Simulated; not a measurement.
# PbSbBr3, PBE with spin-orbit coupling: a self-consistent calculation at fixed positions

Program: an electronic-structure code (development build), plane waves with its own PAW datasets. The cell is a crystal's, with a point defect. It was generated, and needn't be a real material.

## Input

Lengths are in Å, energies in eV and positions fractional. Keys for the starting density, mixing and convergence are left out.

```yaml
crystal:
  lattice:
    - [5.375102, -0.089787, -0.035369]
    - [-0.089787, 5.67476, 0.004307]
    - [-0.035369, 0.004307, 5.247159]
  atoms:
    - { symbol: Pb, position: [0.516405, 0.457101, 0.469325] }
    - { symbol: Sb, position: [0.007445, 0.99506, 0.034068] }
    - { symbol: Br, position: [0.998137, 0.522671, 0.523844] }
    - { symbol: Br, position: [0.409056, 0.96185, 0.452853] }
    - { symbol: Br, position: [0.445771, 0.544845, 0.006808] }
kpoints:
  mp_grid: { grid: [4, 3, 4], shift: [0.5, 0.0, 0.5] }
magnetization:
  noncollinear: true
  spin_orbit: true
scf:
  occupations: { method: fermi_dirac, width: 0.0381 }
hamiltonian:
  pseudopotentials: { kind: paw_fr }
  xc: pbe
basis:
  ecutwfc: 420
```

## Result

- Free energy: -26782.0105 eV per cell, -5356.4021 eV per atom (its zero depends on the PAW datasets)
- Energy extrapolated to zero smearing: -26782.0032 eV per cell
- Valence electrons: 50
- k-points at the start of the run: 24
- Spin: spinor wavefunctions, with every site's spin moment under 0.01 μB

Electrons near each atom are the smooth valence density's integral over a sphere (radii in Å: Pb 1.40, Sb 1.40, Br 1.40). The spheres may overlap, only waves up to 11 Å⁻¹ are summed, and the values aren't ionic charges.

| Atom | Electrons |
|---|---|
| Pb 1 | 12.14 |
| Sb 2 | 12.73 |
| Br 3 | 6.13 |
| Br 4 | 6.04 |
| Br 5 | 6.17 |

Long-wave Fourier components of the smooth valence density, as its integral over the cell times exp(-iG·r), in electrons:

| h k l | d, Å | Re | Im |
|---|---|---|---|
| 0 1 0 | 5.673 | -3.91 | 0.97 |
| 1 0 0 | 5.373 | -2.94 | -4.05 |
| 0 0 1 | 5.247 | -3.87 | -5.64 |
| 1 -1 0 | 3.966 | 14.6 | -3.85 |
| 0 1 1 | 3.854 | 15.1 | 0.25 |
| 0 1 -1 | 3.849 | 15.3 | 4.53 |
| 1 1 0 | 3.839 | 16.7 | -0.83 |
| 1 0 -1 | 3.779 | 15.0 | -2.00 |
| 1 0 1 | 3.729 | 13.8 | 0.53 |
| 1 -1 -1 | 3.180 | 11.0 | 8.47 |
| 1 -1 1 | 3.147 | 9.39 | 2.35 |
| 1 1 -1 | 3.111 | 9.77 | 3.80 |
| 1 1 1 | 3.086 | 8.85 | -2.85 |
| 0 2 0 | 2.836 | 21.3 | 3.28 |

A later search on this cell and these settings reached a state 19 meV per atom lower, so the state above isn't the ground state.
